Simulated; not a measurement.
# La4Os8, PBE: a self-consistent calculation at fixed positions

Program: an electronic-structure code (development build), plane waves with its own PAW datasets. The cell is disordered. It was generated, and needn't be a real material.

## Input

Lengths are in Å, energies in eV and positions fractional. Keys for the starting density, mixing and convergence are left out.

```yaml
crystal:
  lattice:
    - [6.466614, -0.137444, 0.179715]
    - [-0.416572, 6.20708, -1.495857]
    - [-0.060755, 0.492431, 6.087964]
  atoms:
    - { symbol: La, position: [0.862436, 0.984116, 0.670479] }
    - { symbol: La, position: [0.098211, 0.571286, 0.719069] }
    - { symbol: La, position: [0.473862, 0.026518, 0.026628] }
    - { symbol: La, position: [0.006126, 0.65433, 0.235196] }
    - { symbol: Os, position: [0.782682, 0.329052, 0.439145] }
    - { symbol: Os, position: [0.439472, 0.560441, 0.004927] }
    - { symbol: Os, position: [0.321116, 0.396208, 0.335929] }
    - { symbol: Os, position: [0.485944, 0.730891, 0.553698] }
    - { symbol: Os, position: [0.759687, 0.367327, 0.933388] }
    - { symbol: Os, position: [0.913005, 0.058951, 0.140716] }
    - { symbol: Os, position: [0.23348, 0.030975, 0.421879] }
    - { symbol: Os, position: [0.465679, 0.280116, 0.673078] }
kpoints:
  mp_grid: { grid: [3, 3, 3], shift: [0.0, 0.0, 0.5] }
magnetization:
  spin_polarized: false
scf:
  occupations: { method: fermi_dirac }
  lower_state_search: "off"
hamiltonian:
  pseudopotentials: { kind: paw }
  xc: pbe
basis:
  ecutwfc: 420
```

## Result

- Free energy: -116066.7430 eV per cell, -9672.2286 eV per atom (its zero depends on the PAW datasets)
- Energy extrapolated to zero smearing: -116066.5001 eV per cell
- Valence electrons: 172
- k-points at the start of the run: 14
- Spin: not polarised

Electrons near each atom are the smooth valence density's integral over a sphere (radii in Å: La 1.40, Os 1.40). The spheres may overlap, only waves up to 11 Å⁻¹ are summed, and the values aren't ionic charges.

| Atom | Electrons |
|---|---|
| La 1 | 8.61 |
| La 2 | 8.64 |
| La 3 | 8.51 |
| La 4 | 8.65 |
| Os 5 | 14.91 |
| Os 6 | 15.00 |
| Os 7 | 15.17 |
| Os 8 | 14.73 |
| Os 9 | 15.15 |
| Os 10 | 14.89 |
| Os 11 | 15.09 |
| Os 12 | 15.28 |

Long-wave Fourier components of the smooth valence density, as its integral over the cell times exp(-iG·r), in electrons:

| h k l | d, Å | Re | Im |
|---|---|---|---|
| 1 0 0 | 6.443 | -16.9 | -1.15 |
| 0 1 0 | 6.296 | -13.3 | -23.3 |
| 0 0 1 | 6.035 | -12.9 | -6.39 |
| 0 1 -1 | 4.734 | -2.71 | 9.02 |
| 1 -1 0 | 4.722 | 2.26 | 0.19 |
| 1 0 1 | 4.409 | -6.09 | -0.03 |
| 1 0 -1 | 4.401 | 12.4 | 30.7 |
| 1 1 0 | 4.311 | 30.6 | 2.35 |
| 0 1 1 | 4.057 | -7.59 | -4.84 |
| 1 -1 1 | 3.949 | 1.26 | -2.29 |
| 1 1 -1 | 3.694 | 14.2 | 8.86 |
| 1 -1 -1 | 3.525 | -6.20 | 14.7 |
| 1 1 1 | 3.348 | 6.26 | 4.94 |
| 2 0 0 | 3.221 | 5.06 | 33.2 |

This state isn't known to be the ground state.
